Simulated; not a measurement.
# SrFe2As2Li, PBE: a self-consistent calculation at fixed positions

Program: an electronic-structure code (development build), plane waves with its own PAW datasets. The cell is a crystal's, with a point defect. It was generated, and needn't be a real material.

## Input

Lengths are in Å, energies in eV and positions fractional. Keys for the starting density, mixing and convergence are left out.

```yaml
crystal:
  lattice:
    - [-2.970013, 2.95461, 0.004757]
    - [-0.022655, 2.942854, 6.805733]
    - [2.950238, 2.934696, -0.006304]
  atoms:
    - { symbol: Sr, position: [0.999452, 0.987232, 0.064627] }
    - { symbol: Fe, position: [0.744707, 0.491106, 0.195865] }
    - { symbol: Fe, position: [0.23767, 0.521557, 0.775566] }
    - { symbol: As, position: [0.653201, 0.69984, 0.688882] }
    - { symbol: As, position: [0.359561, 0.296064, 0.333223] }
    - { symbol: Li, position: [0.478637, 0.000709, 0.493518] }
kpoints:
  mp_grid: { grid: [5, 3, 5], shift: [0.5, 0.5, 0.0] }
magnetization:
  spin_polarized: false
scf:
  occupations: { method: fermi_dirac, width: 0.0901 }
  lower_state_search: "off"
hamiltonian:
  pseudopotentials: { kind: paw }
  xc: pbe
basis:
  ecutwfc: 420
```

## Result

- Free energy: -22421.1532 eV per cell, -3736.8589 eV per atom (its zero depends on the PAW datasets)
- Energy extrapolated to zero smearing: -22421.0531 eV per cell
- Valence electrons: 75
- k-points at the start of the run: 38
- Spin: not polarised

Electrons near each atom are the smooth valence density's integral over a sphere (radii in Å: Sr 1.40, Fe 1.40, As 1.40, Li 1.40). The spheres may overlap, only waves up to 11 Å⁻¹ are summed, and the values aren't ionic charges.

| Atom | Electrons |
|---|---|
| Sr 1 | 8.03 |
| Fe 2 | 15.70 |
| Fe 3 | 15.61 |
| As 4 | 14.42 |
| As 5 | 14.26 |
| Li 6 | 3.88 |

Long-wave Fourier components of the smooth valence density, as its integral over the cell times exp(-iG·r), in electrons:

| h k l | d, Å | Re | Im |
|---|---|---|---|
| 0 1 0 | 6.806 | -27.0 | 1.72 |
| 1 1 0 | 4.006 | -7.94 | 0.64 |
| 1 0 0 | 4.001 | -9.80 | 0.34 |
| 0 0 1 | 3.983 | -0.41 | -1.20 |
| 0 1 1 | 3.976 | -22.5 | -1.52 |
| 0 2 0 | 3.403 | 13.1 | -1.56 |
| 1 2 0 | 3.082 | 18.2 | 0.38 |
| 1 -1 0 | 3.075 | 19.2 | -1.90 |
| 0 1 -1 | 3.071 | 18.8 | 4.44 |
| 0 2 1 | 3.062 | 30.3 | -1.88 |
| 1 0 -1 | 2.960 | 3.75 | 3.30 |
| 1 1 1 | 2.945 | 4.32 | -5.29 |
| 1 1 -1 | 2.718 | 17.5 | 0.09 |
| 1 -1 -1 | 2.711 | 23.7 | 1.54 |

This state isn't known to be the ground state.
